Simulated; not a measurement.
# Tl2HgSnSe4, PBEsol: a self-consistent calculation at fixed positions

Program: an electronic-structure code (development build), plane waves with its own PAW datasets. The cell is a known structure type with other elements put in, at an estimated volume. It was generated, and needn't be a real material.

## Input

Lengths are in Å, energies in eV and positions fractional. Keys for the starting density, mixing and convergence are left out.

```yaml
crystal:
  lattice:
    - [-3.995207, 3.995207, 3.405227]
    - [3.995207, -3.995207, 3.405227]
    - [3.995207, 3.995207, -3.405227]
  atoms:
    - { symbol: Tl, position: [0.5, 0.0, 0.5] }
    - { symbol: Tl, position: [0.0, 0.5, 0.5] }
    - { symbol: Hg, position: [0.5, 0.5, 0.0] }
    - { symbol: Sn, position: [0.0, 0.0, 0.0] }
    - { symbol: Se, position: [0.42321, 0.42321, 0.36514] }
    - { symbol: Se, position: [0.57679, 0.94193, 0.0] }
    - { symbol: Se, position: [0.05807, 0.05807, 0.63486] }
    - { symbol: Se, position: [0.94193, 0.57679, 0.0] }
kpoints:
  mp_grid: { grid: [4, 4, 3], shift: [0.5, 0.5, 0.0] }
magnetization:
  spin_polarized: false
scf:
  occupations: { method: fermi_dirac }
  lower_state_search: "off"
hamiltonian:
  pseudopotentials: { kind: paw }
  xc: pbesol
basis:
  ecutwfc: 420
```

## Result

- Free energy: -63908.4883 eV per cell, -7988.5610 eV per atom (its zero depends on the PAW datasets)
- Energy extrapolated to zero smearing: -63908.4817 eV per cell
- Valence electrons: 124
- k-points at the start of the run: 16
- Spin: not polarised

Electrons near each atom are the smooth valence density's integral over a sphere (radii in Å: Tl 1.40, Hg 1.40, Sn 1.40, Se 1.40). The spheres may overlap, only waves up to 11 Å⁻¹ are summed, and the values aren't ionic charges.

| Atom | Electrons |
|---|---|
| Tl 1 | 11.16 |
| Tl 2 | 11.16 |
| Hg 3 | 18.53 |
| Sn 4 | 12.18 |
| Se 5 | 14.91 |
| Se 6 | 14.91 |
| Se 7 | 14.91 |
| Se 8 | 14.91 |

Long-wave Fourier components of the smooth valence density, as its integral over the cell times exp(-iG·r), in electrons:

| h k l | d, Å | Re | Im |
|---|---|---|---|
| 0 0 1 | 5.650 | 17.2 | 0.00 |
| 1 -1 0 | 5.650 | 17.2 | 0.00 |
| 0 1 0 | 5.183 | -4.28 | 0.00 |
| 0 1 -1 | 5.183 | -4.28 | 0.00 |
| 1 0 0 | 5.183 | -4.28 | 0.00 |
| 1 0 -1 | 5.183 | -4.28 | 0.00 |
| 1 -1 1 | 3.995 | 9.12 | 0.00 |
| 1 -1 -1 | 3.995 | 9.12 | 0.00 |
| 1 1 -1 | 3.405 | -8.51 | 0.00 |
| 0 1 1 | 3.164 | -5.30 | 30.7 |
| 0 1 -2 | 3.164 | -5.30 | 30.7 |
| 1 0 1 | 3.164 | -5.30 | 30.7 |
| 1 0 -2 | 3.164 | -5.30 | 30.7 |
| 1 -2 0 | 3.164 | -5.30 | 30.7 |

This state isn't known to be the ground state.
